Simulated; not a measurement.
# BaF6Cr, r2SCAN: a self-consistent calculation at fixed positions

Program: an electronic-structure code (development build), plane waves with its own PAW datasets. The cell is strained, with displaced atoms. It was generated, and needn't be a real material.

## Input

Lengths are in Å, energies in eV and positions fractional. Keys for the starting density, mixing and convergence are left out.

```yaml
crystal:
  lattice:
    - [3.607685, 2.111923, 2.372432]
    - [-3.610473, 2.117932, 2.371383]
    - [0.00381, -4.204679, 2.349521]
  atoms:
    - { symbol: Ba, position: [0.494057, 0.512321, 0.496569] }
    - { symbol: F, position: [0.289724, 0.890459, 0.232506] }
    - { symbol: F, position: [0.289828, 0.274402, 0.895781] }
    - { symbol: F, position: [0.908236, 0.241689, 0.263539] }
    - { symbol: F, position: [0.778979, 0.081913, 0.758664] }
    - { symbol: F, position: [0.106676, 0.728797, 0.767378] }
    - { symbol: F, position: [0.765544, 0.722267, 0.12858] }
    - { symbol: Cr, position: [0.985819, 0.977569, 0.026562] }
kpoints:
  mp_grid: { grid: [4, 4, 4], shift: [0.5, 0.5, 0.0] }
magnetization:
  spin_polarized: false
scf:
  occupations: { method: fermi_dirac }
  lower_state_search: "off"
hamiltonian:
  pseudopotentials: { kind: paw }
  xc: r2scan
basis:
  ecutwfc: 500
```

## Result

- Free energy: -14212.6710 eV per cell, -1776.5839 eV per atom (its zero depends on the PAW datasets)
- Energy extrapolated to zero smearing: -14212.5120 eV per cell
- Valence electrons: 66
- k-points at the start of the run: 32
- Spin: not polarised

Electrons near each atom are the smooth valence density's integral over a sphere (radii in Å: Ba 1.40, F 0.96, Cr 1.40). The spheres may overlap, only waves up to 11 Å⁻¹ are summed, and the values aren't ionic charges.

| Atom | Electrons |
|---|---|
| Ba 1 | 7.31 |
| F 2 | 6.78 |
| F 3 | 6.71 |
| F 4 | 6.81 |
| F 5 | 6.80 |
| F 6 | 6.77 |
| F 7 | 6.81 |
| Cr 8 | 16.38 |

Long-wave Fourier components of the smooth valence density, as its integral over the cell times exp(-iG·r), in electrons:

| h k l | d, Å | Re | Im |
|---|---|---|---|
| 0 1 0 | 4.706 | 13.0 | 2.83 |
| 1 0 0 | 4.704 | 14.2 | 0.38 |
| 0 0 1 | 4.702 | 15.8 | -2.61 |
| 0 1 -1 | 3.641 | 10.7 | 3.65 |
| 1 0 -1 | 3.636 | 10.4 | 0.17 |
| 1 -1 0 | 3.609 | 12.3 | 0.89 |
| 1 1 0 | 3.102 | 14.0 | 3.31 |
| 1 0 1 | 3.083 | 15.0 | -1.07 |
| 0 1 1 | 3.081 | 14.6 | -0.09 |
| 1 1 -1 | 2.894 | 17.3 | 4.11 |
| 1 -1 1 | 2.865 | 12.0 | -3.68 |
| 1 -1 -1 | 2.861 | 13.2 | -2.46 |
| 1 1 1 | 2.364 | -17.6 | 3.67 |
| 0 2 0 | 2.353 | -5.49 | 0.55 |

This state isn't known to be the ground state.
